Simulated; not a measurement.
# O9Ag2Sr2Ca3, a composed functional: a self-consistent calculation at fixed positions

Program: an electronic-structure code (development build), plane waves with its own PAW datasets. The cell is a known structure type with other elements put in, at an estimated volume, with no exact symmetry. It was generated, and needn't be a real material.

## Input

Lengths are in Å, energies in eV and positions fractional. Keys for the starting density, mixing and convergence are left out.

```yaml
crystal:
  lattice:
    - [2.83604354, 4.90868132, 0.02523434]
    - [-2.82688697, 4.90339543, 0.0254791]
    - [-2.83027603, 1.67299976, 7.81660657]
  atoms:
    - { symbol: O, position: [0.146139, 0.071553, 0.310751] }
    - { symbol: O, position: [0.781871, 0.843425, 0.31115] }
    - { symbol: O, position: [0.363296, 0.487594, 0.308464] }
    - { symbol: O, position: [0.206051, 0.955346, 0.681676] }
    - { symbol: O, position: [0.630957, 0.157678, 0.688498] }
    - { symbol: O, position: [0.842359, 0.531627, 0.697479] }
    - { symbol: O, position: [0.24686, 0.758747, 0.996788] }
    - { symbol: O, position: [0.002709, 0.265537, 0.998983] }
    - { symbol: O, position: [0.737947, 0.006526, 0.003516] }
    - { symbol: Ag, position: [0.070554, 0.864774, 0.198505] }
    - { symbol: Ag, position: [0.934897, 0.138401, 0.802326] }
    - { symbol: Sr, position: [0.205386, 0.590895, 0.616378] }
    - { symbol: Sr, position: [0.797559, 0.40575, 0.389999] }
    - { symbol: Ca, position: [0.361757, 0.259325, 0.100044] }
    - { symbol: Ca, position: [0.639154, 0.739675, 0.887653] }
    - { symbol: Ca, position: [0.497873, 0.996638, 0.502935] }
kpoints:
  mp_grid: { grid: [4, 4, 3], shift: [0.5, 0.5, 0.5] }
magnetization:
  spin_polarized: false
scf:
  occupations: { method: methfessel_paxton, width: 0.0202 }
  lower_state_search: "off"
hamiltonian:
  pseudopotentials: { kind: paw }
  xc: { exchange: r2scan, correlation: pbe }
basis:
  ecutwfc: 500
```

## Result

- Free energy: -32898.3858 eV per cell, -2056.1491 eV per atom (its zero depends on the PAW datasets)
- Energy extrapolated to zero smearing: -32898.3858 eV per cell
- Valence electrons: 142
- k-points at the start of the run: 24
- Spin: not polarised

Electrons near each atom are the smooth valence density's integral over a sphere (radii in Å: O 0.95, Ag 1.40, Sr 1.40, Ca 1.40). The spheres may overlap, only waves up to 11 Å⁻¹ are summed, and the values aren't ionic charges.

| Atom | Electrons |
|---|---|
| O 1 | 5.76 |
| O 2 | 5.75 |
| O 3 | 5.78 |
| O 4 | 5.77 |
| O 5 | 5.76 |
| O 6 | 5.79 |
| O 7 | 5.64 |
| O 8 | 5.66 |
| O 9 | 5.64 |
| Ag 10 | 19.05 |
| Ag 11 | 19.03 |
| Sr 12 | 8.22 |
| Sr 13 | 8.26 |
| Ca 14 | 8.68 |
| Ca 15 | 8.67 |
| Ca 16 | 8.72 |

Long-wave Fourier components of the smooth valence density, as its integral over the cell times exp(-iG·r), in electrons:

| h k l | d, Å | Re | Im |
|---|---|---|---|
| 0 0 1 | 7.808 | 7.80 | 0.90 |
| 1 0 0 | 4.809 | 22.1 | -0.48 |
| 0 1 1 | 4.802 | 21.3 | -0.91 |
| 1 1 0 | 4.792 | 19.4 | -1.53 |
| 1 1 1 | 4.542 | 25.0 | -0.50 |
| 1 0 -1 | 4.519 | 27.1 | 0.02 |
| 0 1 0 | 4.512 | 26.0 | -0.63 |
| 0 0 2 | 3.904 | -18.3 | 0.03 |
| 1 0 1 | 3.771 | -5.86 | -0.43 |
| 0 1 2 | 3.768 | -3.91 | -2.40 |
| 1 1 -1 | 3.742 | -6.69 | 1.17 |
| 1 1 2 | 3.406 | -1.27 | 0.21 |
| 1 0 -2 | 3.380 | -1.06 | -1.49 |
| 0 1 -1 | 3.377 | -2.86 | -0.27 |

This state isn't known to be the ground state.
